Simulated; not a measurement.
# Sr2InTaO6, PBE: a self-consistent calculation at fixed positions

Program: an electronic-structure code (development build), plane waves with its own PAW datasets. The cell is strained, with displaced atoms. It was generated, and needn't be a real material.

## Input

Lengths are in Å, energies in eV and positions fractional. Keys for the starting density, mixing and convergence are left out.

```yaml
crystal:
  lattice:
    - [-0.007146, 4.220033, 4.196334]
    - [4.208256, -0.006139, 4.195327]
    - [4.210427, 4.221198, -0.008311]
  atoms:
    - { symbol: Sr, position: [0.233238, 0.263014, 0.264036] }
    - { symbol: Sr, position: [0.751527, 0.755629, 0.750158] }
    - { symbol: In, position: [0.975179, 0.97294, 0.009091] }
    - { symbol: Ta, position: [0.492787, 0.493952, 0.499523] }
    - { symbol: O, position: [0.725515, 0.280731, 0.267215] }
    - { symbol: O, position: [0.264791, 0.727284, 0.249406] }
    - { symbol: O, position: [0.259612, 0.720884, 0.73872] }
    - { symbol: O, position: [0.742469, 0.251491, 0.770824] }
    - { symbol: O, position: [0.263093, 0.271447, 0.708086] }
    - { symbol: O, position: [0.739921, 0.744477, 0.25205] }
kpoints:
  mp_grid: { grid: [4, 4, 4], shift: [0.5, 0.5, 0.5] }
magnetization:
  spin_polarized: false
scf:
  occupations: { method: fermi_dirac }
  lower_state_search: "off"
hamiltonian:
  pseudopotentials: { kind: paw }
  xc: pbe
basis:
  ecutwfc: 420
```

## Result

- Free energy: -26033.4675 eV per cell, -2603.3468 eV per atom (its zero depends on the PAW datasets)
- Energy extrapolated to zero smearing: -26033.4675 eV per cell
- Valence electrons: 82
- k-points at the start of the run: 32
- Spin: not polarised

Electrons near each atom are the smooth valence density's integral over a sphere (radii in Å: Sr 1.40, In 1.40, Ta 1.40, O 0.95). The spheres may overlap, only waves up to 11 Å⁻¹ are summed, and the values aren't ionic charges.

| Atom | Electrons |
|---|---|
| Sr 1 | 7.93 |
| Sr 2 | 7.93 |
| In 3 | 11.77 |
| Ta 4 | 11.94 |
| O 5 | 5.73 |
| O 6 | 5.67 |
| O 7 | 5.71 |
| O 8 | 5.68 |
| O 9 | 5.71 |
| O 10 | 5.74 |

Long-wave Fourier components of the smooth valence density, as the integral over the cell of the density times exp(-iG·r), in electrons:

| h k l | d, Å | Re | Im |
|---|---|---|---|
| 0 0 1 | 4.868 | -1.74 | -0.78 |
| 1 0 0 | 4.867 | -1.44 | 1.14 |
| 0 1 0 | 4.865 | -3.69 | 1.35 |
| 1 1 1 | 4.856 | -0.83 | 1.79 |
| 1 0 1 | 4.224 | 15.9 | 3.78 |
| 0 1 1 | 4.213 | 16.4 | 3.82 |
| 1 1 0 | 4.200 | 15.6 | 5.41 |
| 1 -1 0 | 2.985 | 14.4 | 1.64 |
| 1 1 2 | 2.981 | 13.9 | 3.66 |
| 0 1 -1 | 2.981 | 14.1 | 2.28 |
| 1 0 -1 | 2.978 | 14.0 | 3.68 |
| 2 1 1 | 2.976 | 13.2 | 4.37 |
| 1 2 1 | 2.971 | 13.5 | 3.06 |
| 1 -1 1 | 2.547 | -0.71 | -0.87 |

This state isn't known to be the ground state.
